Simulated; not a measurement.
# C8Pd2Ag4, a composed functional: a self-consistent calculation at fixed positions

Program: an electronic-structure code (development build), plane waves with its own PAW datasets. The cell is a known structure type with other elements put in, then strained and with its atoms displaced. It was generated, and needn't be a real material.

## Input

Lengths are in Å, energies in eV and positions fractional. Keys for the starting density, mixing and convergence are left out.

```yaml
crystal:
  lattice:
    - [4.036682, 3.285644, -0.033823]
    - [3.906246, -3.122206, 0.025155]
    - [0.006941, 0.059176, -6.316353]
  atoms:
    - { symbol: C, position: [0.765206, 0.765536, 0.999466] }
    - { symbol: C, position: [0.712249, 0.728803, 0.504388] }
    - { symbol: C, position: [0.224377, 0.218064, 0.005425] }
    - { symbol: C, position: [0.263891, 0.274949, 0.50294] }
    - { symbol: Pd, position: [0.999948, 0.001016, 0.000736] }
    - { symbol: Pd, position: [0.506636, 0.50723, 0.506233] }
    - { symbol: Ag, position: [0.978086, 0.521085, 0.741898] }
    - { symbol: Ag, position: [0.505876, 0.978902, 0.251906] }
    - { symbol: Ag, position: [0.014204, 0.47661, 0.257268] }
    - { symbol: Ag, position: [0.481383, 0.015873, 0.755282] }
    - { symbol: C, position: [0.815192, 0.180822, 0.801233] }
    - { symbol: C, position: [0.690813, 0.301471, 0.294611] }
    - { symbol: C, position: [0.196897, 0.818617, 0.200946] }
    - { symbol: C, position: [0.320762, 0.67793, 0.702888] }
kpoints:
  mp_grid: { grid: [4, 4, 3], shift: [0.0, 0.5, 0.0] }
magnetization:
  spin_polarized: false
scf:
  occupations: { method: fermi_dirac, width: 0.0526 }
  lower_state_search: "off"
hamiltonian:
  pseudopotentials: { kind: paw }
  xc: { exchange: { rpbe: 0.89, pbe: 0.11 }, correlation: lyp }
basis:
  ecutwfc: 420
```

## Result

- Free energy: -46303.6814 eV per cell, -3307.4058 eV per atom (its zero depends on the PAW datasets)
- Energy extrapolated to zero smearing: -46303.6406 eV per cell
- Valence electrons: 144
- k-points at the start of the run: 24
- Spin: not polarised

Electrons near each atom are the smooth valence density's integral over a sphere (radii in Å: C 1.06, Pd 1.40, Ag 1.40). The spheres may overlap, only waves up to 11 Å⁻¹ are summed, and the values aren't ionic charges.

| Atom | Electrons |
|---|---|
| C 1 | 3.77 |
| C 2 | 4.09 |
| C 3 | 3.94 |
| C 4 | 3.78 |
| Pd 5 | 19.16 |
| Pd 6 | 19.28 |
| Ag 7 | 18.56 |
| Ag 8 | 18.69 |
| Ag 9 | 18.53 |
| Ag 10 | 18.59 |
| C 11 | 3.94 |
| C 12 | 3.84 |
| C 13 | 3.92 |
| C 14 | 4.11 |

Long-wave Fourier components of the smooth valence density, as its integral over the cell times exp(-iG·r), in electrons:

| h k l | d, Å | Re | Im |
|---|---|---|---|
| 0 0 1 | 6.316 | -1.08 | 0.56 |
| 1 0 0 | 5.086 | -0.51 | 0.08 |
| 0 1 0 | 4.887 | 0.39 | 0.77 |
| 1 0 1 | 3.992 | 27.4 | -1.15 |
| 1 1 0 | 3.969 | -30.9 | -4.72 |
| 1 0 -1 | 3.931 | 29.7 | 0.07 |
| 0 1 -1 | 3.890 | 32.7 | 0.18 |
| 0 1 1 | 3.841 | 30.6 | -1.65 |
| 1 1 1 | 3.363 | -0.74 | 1.16 |
| 1 1 -1 | 3.358 | 3.11 | 0.56 |
| 1 -1 0 | 3.201 | -23.7 | -0.08 |
| 0 0 2 | 3.158 | -26.0 | -0.40 |
| 1 -1 1 | 2.877 | 5.56 | 0.49 |
| 1 -1 -1 | 2.834 | -3.89 | -1.63 |

This state isn't known to be the ground state.
